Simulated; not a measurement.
# Pb8Zr4Rb2, a composed functional: a self-consistent calculation at fixed positions

Program: an electronic-structure code (development build), plane waves with its own PAW datasets. The cell is a known structure type with other elements put in, at an estimated volume. It was generated, and needn't be a real material.

## Input

Lengths are in Å, energies in eV and positions fractional. Keys for the starting density, mixing and convergence are left out.

```yaml
crystal:
  lattice:
    - [-4.657453, 4.657453, 4.361555]
    - [4.657453, -4.657453, 4.361555]
    - [4.657453, 4.657453, -4.361555]
  atoms:
    - { symbol: Pb, position: [0.98644, 0.48644, 0.80394] }
    - { symbol: Pb, position: [0.48644, 0.6825, 0.5] }
    - { symbol: Pb, position: [0.6825, 0.1825, 0.19606] }
    - { symbol: Pb, position: [0.1825, 0.98644, 0.5] }
    - { symbol: Pb, position: [0.51356, 0.3175, 0.5] }
    - { symbol: Pb, position: [0.01356, 0.51356, 0.19606] }
    - { symbol: Pb, position: [0.8175, 0.01356, 0.5] }
    - { symbol: Pb, position: [0.3175, 0.8175, 0.80394] }
    - { symbol: Zr, position: [0.641, 0.141, 0.782] }
    - { symbol: Zr, position: [0.141, 0.359, 0.5] }
    - { symbol: Zr, position: [0.359, 0.859, 0.218] }
    - { symbol: Zr, position: [0.859, 0.641, 0.5] }
    - { symbol: Rb, position: [0.25, 0.25, 0.0] }
    - { symbol: Rb, position: [0.75, 0.75, 0.0] }
kpoints:
  mp_grid: { grid: [3, 3, 3], shift: [0.5, 0.5, 0.5] }
magnetization:
  spin_polarized: false
scf:
  occupations: { method: fermi_dirac, width: 0.0107 }
  lower_state_search: "off"
hamiltonian:
  pseudopotentials: { kind: paw }
  xc: { exchange: { rpw86: 0.33, rpbe: 0.67 }, correlation: lyp }
basis:
  ecutwfc: 420
```

## Result

- Free energy: -118788.2548 eV per cell, -8484.8753 eV per atom (its zero depends on the PAW datasets)
- Energy extrapolated to zero smearing: -118788.2506 eV per cell
- Valence electrons: 178
- k-points at the start of the run: 6
- Spin: not polarised

Electrons near each atom are the smooth valence density's integral over a sphere (radii in Å: Pb 1.40, Zr 1.40, Rb 1.40). The spheres may overlap, only waves up to 11 Å⁻¹ are summed, and the values aren't ionic charges.

| Atom | Electrons |
|---|---|
| Pb 1 | 12.31 |
| Pb 2 | 12.31 |
| Pb 3 | 12.31 |
| Pb 4 | 12.31 |
| Pb 5 | 12.31 |
| Pb 6 | 12.31 |
| Pb 7 | 12.31 |
| Pb 8 | 12.31 |
| Zr 9 | 10.11 |
| Zr 10 | 10.11 |
| Zr 11 | 10.11 |
| Zr 12 | 10.11 |
| Rb 13 | 7.52 |
| Rb 14 | 7.52 |

Long-wave Fourier components of the smooth valence density, as its integral over the cell times exp(-iG·r), in electrons:

| h k l | d, Å | Re | Im |
|---|---|---|---|
| 0 0 1 | 6.587 | -33.8 | 0.00 |
| 1 -1 0 | 6.587 | -33.8 | 0.00 |
| 1 -1 1 | 4.657 | -22.5 | 0.00 |
| 1 -1 -1 | 4.657 | -22.5 | 0.00 |
| 1 1 -1 | 4.362 | -18.3 | 0.00 |
| 0 1 1 | 3.759 | -6.16 | 0.00 |
| 0 1 -2 | 3.759 | 6.16 | 0.00 |
| 1 0 1 | 3.759 | 6.16 | 0.00 |
| 1 0 -2 | 3.759 | -6.16 | 0.00 |
| 1 -2 0 | 3.759 | 6.16 | 0.00 |
| 1 -2 1 | 3.759 | -6.16 | 0.00 |
| 2 -1 0 | 3.759 | -6.16 | 0.00 |
| 2 -1 -1 | 3.759 | 6.16 | 0.00 |
| 0 2 -1 | 3.636 | -10.3 | 0.00 |

This state isn't known to be the ground state.
